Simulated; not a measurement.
# Se4Sb2Tl2, a composed functional: a self-consistent calculation at fixed positions

Program: an electronic-structure code (development build), plane waves with its own PAW datasets. The cell is strained, with displaced atoms. It was generated, and needn't be a real material.

## Input

Lengths are in Å, energies in eV and positions fractional. Keys for the starting density, mixing and convergence are left out.

```yaml
crystal:
  lattice:
    - [4.262335, 0.025259, 0.009016]
    - [0.027193, 4.652567, -0.028378]
    - [0.025882, -0.075674, 12.251736]
  atoms:
    - { symbol: Se, position: [0.996944, 0.497264, 0.272247] }
    - { symbol: Se, position: [0.498937, 0.49952, 0.772455] }
    - { symbol: Se, position: [0.008417, 0.49119, 0.723732] }
    - { symbol: Se, position: [0.496923, 0.495863, 0.232919] }
    - { symbol: Sb, position: [0.995599, 0.996693, 0.998372] }
    - { symbol: Sb, position: [0.500349, 0.004169, 0.499569] }
    - { symbol: Tl, position: [0.501329, 0.500838, 0.996956] }
    - { symbol: Tl, position: [0.007235, 0.500566, 0.498579] }
kpoints:
  mp_grid: { grid: [3, 3, 1], shift: [0, 0, 0] }
magnetization:
  spin_polarized: false
scf:
  occupations: { method: fermi_dirac }
hamiltonian:
  pseudopotentials: { kind: paw }
  xc: { exchange: pbesol, correlation: pbesol, exx: { coeff: 0.207 } }
basis:
  ecutwfc: 420
```

## Result

The hybrid ran on the mesh above. Its free energy and density were then corrected to a 4×4×2 mesh, by adding the change that a PBEsol run showed between the two meshes.

- Free energy: -57255.1526 eV per cell, -7156.8941 eV per atom (its zero depends on the PAW datasets)
- Valence electrons: 120
- k-points at the start of the run: 5
- Spin: not polarised

Electrons near each atom are the smooth valence density's integral over a sphere (radii in Å: Se 1.40, Sb 1.40, Tl 1.40). The spheres may overlap, only waves up to 11 Å⁻¹ are summed, and the values aren't ionic charges.

| Atom | Electrons |
|---|---|
| Se 1 | 15.38 |
| Se 2 | 15.31 |
| Se 3 | 15.31 |
| Se 4 | 15.36 |
| Sb 5 | 12.89 |
| Sb 6 | 12.89 |
| Tl 7 | 11.26 |
| Tl 8 | 11.28 |

Long-wave Fourier components of the smooth valence density, as the integral over the cell of the density times exp(-iG·r), in electrons:

| h k l | d, Å | Re | Im |
|---|---|---|---|
| 0 0 1 | 12.251 | -0.87 | 0.10 |
| 0 0 2 | 6.125 | -7.67 | 1.19 |
| 0 1 0 | 4.652 | -49.5 | -1.33 |
| 0 1 -1 | 4.367 | 0.55 | 0.49 |
| 0 1 1 | 4.331 | 0.91 | 0.80 |
| 1 0 0 | 4.262 | -0.04 | -0.78 |
| 0 0 3 | 4.084 | 1.96 | 1.44 |
| 1 0 1 | 4.031 | -2.42 | 0.67 |
| 1 0 -1 | 4.020 | -3.88 | 0.91 |
| 0 1 -2 | 3.727 | 50.8 | 1.62 |
| 0 1 2 | 3.683 | 50.1 | 0.78 |
| 1 0 2 | 3.506 | 0.08 | -0.69 |
| 1 0 -2 | 3.491 | 0.66 | 2.03 |
| 1 1 0 | 3.161 | 0.01 | 1.15 |

This state isn't known to be the ground state.
